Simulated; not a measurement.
# Au2Li4Sb2, PBE: a self-consistent calculation at fixed positions

Program: an electronic-structure code (development build), plane waves with its own PAW datasets. The cell is strained, with displaced atoms. It was generated, and needn't be a real material.

## Input

Lengths are in Å, energies in eV and positions fractional. Keys for the starting density, mixing and convergence are left out.

```yaml
crystal:
  lattice:
    - [-3.231553, -0.02636, 3.194535]
    - [3.234293, 0.031532, 3.197275]
    - [0.057892, 6.573139, 0.005171]
  atoms:
    - { symbol: Au, position: [0.009772, 0.54805, 0.755356] }
    - { symbol: Au, position: [0.506664, 0.945513, 0.213695] }
    - { symbol: Li, position: [0.058882, 0.002717, 0.519434] }
    - { symbol: Li, position: [0.525712, 0.481351, 0.991629] }
    - { symbol: Sb, position: [0.989149, 0.994951, 0.998755] }
    - { symbol: Sb, position: [0.483704, 0.476926, 0.51196] }
    - { symbol: Li, position: [0.999342, 0.504673, 0.261558] }
    - { symbol: Li, position: [0.504717, 0.976124, 0.801153] }
kpoints:
  mp_grid: { grid: [4, 4, 3], shift: [0.5, 0.0, 0.0] }
magnetization:
  spin_polarized: false
scf:
  occupations: { method: fermi_dirac }
  lower_state_search: "off"
hamiltonian:
  pseudopotentials: { kind: paw }
  xc: pbe
basis:
  ecutwfc: 420
```

## Result

- Free energy: -40090.1079 eV per cell, -5011.2635 eV per atom (its zero depends on the PAW datasets)
- Energy extrapolated to zero smearing: -40090.0979 eV per cell
- Valence electrons: 80
- k-points at the start of the run: 24
- Spin: not polarised

Electrons near each atom are the smooth valence density's integral over a sphere (radii in Å: Au 1.40, Li 1.40, Sb 1.40). The spheres may overlap, only waves up to 11 Å⁻¹ are summed, and the values aren't ionic charges.

| Atom | Electrons |
|---|---|
| Au 1 | 17.98 |
| Au 2 | 17.95 |
| Li 3 | 2.73 |
| Li 4 | 2.84 |
| Sb 5 | 13.34 |
| Sb 6 | 13.19 |
| Li 7 | 2.73 |
| Li 8 | 2.92 |

Long-wave Fourier components of the smooth valence density, as the integral over the cell of the density times exp(-iG·r), in electrons:

| h k l | d, Å | Re | Im |
|---|---|---|---|
| 0 0 1 | 6.572 | 5.10 | 1.86 |
| 0 1 0 | 4.547 | -0.09 | 8.47 |
| 1 0 0 | 4.543 | -0.16 | -1.08 |
| 0 1 1 | 3.764 | 20.3 | -19.5 |
| 1 0 -1 | 3.757 | 11.9 | -19.7 |
| 1 0 1 | 3.718 | 14.7 | 25.5 |
| 0 1 -1 | 3.716 | 19.5 | 25.2 |
| 0 0 2 | 3.286 | -4.53 | -4.82 |
| 1 -1 0 | 3.232 | -4.94 | 0.72 |
| 1 1 0 | 3.196 | -5.09 | 2.99 |
| 1 -1 -1 | 2.921 | -9.79 | 1.50 |
| 1 -1 1 | 2.881 | 3.46 | 2.17 |
| 1 1 1 | 2.876 | -9.91 | -0.31 |
| 1 1 -1 | 2.872 | 4.23 | -2.43 |

This state isn't known to be the ground state.
